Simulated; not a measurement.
# SbO2, PBE: a self-consistent calculation at fixed positions

Program: an electronic-structure code (development build), plane waves with its own PAW datasets. The cell is a known structure type with other elements put in, then strained and with its atoms displaced. It was generated, and needn't be a real material.

## Input

Lengths are in Å, energies in eV and positions fractional. Keys for the starting density, mixing and convergence are left out.

```yaml
crystal:
  lattice:
    - [-0.036778, 2.890849, 2.780578]
    - [2.663007, 0.123132, 2.620669]
    - [2.692597, 2.76053, 0.093541]
  atoms:
    - { symbol: Sb, position: [0.001539, 0.978592, 0.939315] }
    - { symbol: O, position: [0.234871, 0.256687, 0.279052] }
    - { symbol: O, position: [0.779254, 0.699157, 0.745527] }
kpoints:
  mp_grid: { grid: [6, 6, 6], shift: [0.0, 0.5, 0.0] }
magnetization:
  spin_polarized: false
scf:
  occupations: { method: fermi_dirac, width: 0.0203 }
  lower_state_search: "off"
hamiltonian:
  pseudopotentials: { kind: paw }
  xc: pbe
basis:
  ecutwfc: 420
```

## Result

- Free energy: -7616.8928 eV per cell, -2538.9643 eV per atom (its zero depends on the PAW datasets)
- Energy extrapolated to zero smearing: -7616.8915 eV per cell
- Valence electrons: 27
- k-points at the start of the run: 108
- Spin: not polarised

Electrons near each atom are the smooth valence density's integral over a sphere (radii in Å: Sb 1.40, O 0.95). The spheres may overlap, only waves up to 11 Å⁻¹ are summed, and the values aren't ionic charges.

| Atom | Electrons |
|---|---|
| Sb 1 | 13.02 |
| O 2 | 5.67 |
| O 3 | 5.61 |

Long-wave Fourier components of the smooth valence density, as its integral over the cell times exp(-iG·r), in electrons:

| h k l | d, Å | Re | Im |
|---|---|---|---|
| 1 0 0 | 3.246 | 10.6 | -0.17 |
| 1 1 1 | 3.187 | 9.39 | 4.40 |
| 0 0 1 | 3.045 | 7.28 | 3.26 |
| 0 1 0 | 2.999 | 7.09 | 0.95 |
| 1 0 1 | 2.755 | -0.81 | 4.00 |
| 0 1 1 | 2.696 | -0.99 | 3.47 |
| 1 1 0 | 2.645 | -0.35 | 0.22 |
| 2 1 1 | 2.004 | 11.2 | 2.69 |
| 1 -1 0 | 1.927 | 10.9 | -1.80 |
| 1 1 2 | 1.926 | 9.07 | 4.06 |
| 1 0 -1 | 1.911 | 10.6 | -1.94 |
| 1 2 1 | 1.865 | 9.42 | 4.07 |
| 0 1 -1 | 1.825 | 10.3 | -0.15 |
| 2 0 1 | 1.701 | 3.73 | 1.88 |

This state isn't known to be the ground state.
